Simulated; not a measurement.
# Au7K4Sn2, r2SCAN: a self-consistent calculation at fixed positions

Program: an electronic-structure code (development build), plane waves with its own PAW datasets. The cell is a known structure type with other elements put in, at an estimated volume. It was generated, and needn't be a real material.

## Input

Lengths are in Å, energies in eV and positions fractional. Keys for the starting density, mixing and convergence are left out.

```yaml
crystal:
  lattice:
    - [6.625323, 0.0, 0.0]
    - [-3.312661, 5.737699, 0.0]
    - [0.0, -3.825129, 9.615037]
  atoms:
    - { symbol: Au, position: [0.0, 0.0, 0.0] }
    - { symbol: K, position: [0.189, 0.378, 0.567] }
    - { symbol: K, position: [0.811, 0.622, 0.433] }
    - { symbol: Au, position: [0.77663, 0.98606, 0.76269] }
    - { symbol: Au, position: [0.77663, 0.55326, 0.76269] }
    - { symbol: Au, position: [0.20943, 0.98606, 0.76269] }
    - { symbol: Au, position: [0.22337, 0.01394, 0.23731] }
    - { symbol: Au, position: [0.79057, 0.01394, 0.23731] }
    - { symbol: Au, position: [0.22337, 0.44674, 0.23731] }
    - { symbol: Sn, position: [0.4551, 0.9102, 0.3653] }
    - { symbol: Sn, position: [0.5449, 0.0898, 0.6347] }
    - { symbol: K, position: [0.3144, 0.6288, 0.9432] }
    - { symbol: K, position: [0.6856, 0.3712, 0.0568] }
kpoints:
  mp_grid: { grid: [3, 4, 2], shift: [0.0, 0.0, 0.0] }
magnetization:
  spin_polarized: false
scf:
  occupations: { method: cold, width: 0.0327 }
  lower_state_search: "off"
hamiltonian:
  pseudopotentials: { kind: paw }
  xc: r2scan
basis:
  ecutwfc: 500
```

## Result

- Free energy: -110395.7353 eV per cell, -8491.9796 eV per atom (its zero depends on the PAW datasets)
- Energy extrapolated to zero smearing: -110395.7352 eV per cell
- Valence electrons: 197
- k-points at the start of the run: 14
- Spin: not polarised

Electrons near each atom are the smooth valence density's integral over a sphere (radii in Å: Au 1.40, K 1.40, Sn 1.40). The spheres may overlap, only waves up to 11 Å⁻¹ are summed, and the values aren't ionic charges.

| Atom | Electrons |
|---|---|
| Au 1 | 17.84 |
| K 2 | 7.81 |
| K 3 | 7.81 |
| Au 4 | 17.92 |
| Au 5 | 17.92 |
| Au 6 | 17.91 |
| Au 7 | 17.92 |
| Au 8 | 17.91 |
| Au 9 | 17.92 |
| Sn 10 | 12.66 |
| Sn 11 | 12.66 |
| K 12 | 7.82 |
| K 13 | 7.82 |

Long-wave Fourier components of the smooth valence density, as its integral over the cell times exp(-iG·r), in electrons:

| h k l | d, Å | Re | Im |
|---|---|---|---|
| 0 0 1 | 9.615 | 9.71 | 0.00 |
| 0 1 -1 | 5.627 | 12.8 | 0.00 |
| 1 0 0 | 5.627 | 12.8 | 0.00 |
| 1 -1 0 | 5.627 | 12.8 | 0.00 |
| 1 -1 1 | 5.331 | 49.5 | 0.00 |
| 1 0 -1 | 5.331 | 49.6 | 0.00 |
| 0 1 0 | 5.331 | 49.5 | 0.00 |
| 0 0 2 | 4.808 | -60.4 | 0.00 |
| 0 1 -2 | 4.490 | -4.87 | 0.00 |
| 1 0 1 | 4.490 | -4.88 | 0.00 |
| 1 -1 -1 | 4.490 | -4.89 | 0.00 |
| 1 0 -2 | 4.068 | -0.29 | 0.00 |
| 1 -1 2 | 4.068 | -0.29 | 0.00 |
| 0 1 1 | 4.068 | -0.29 | 0.00 |

This state isn't known to be the ground state.
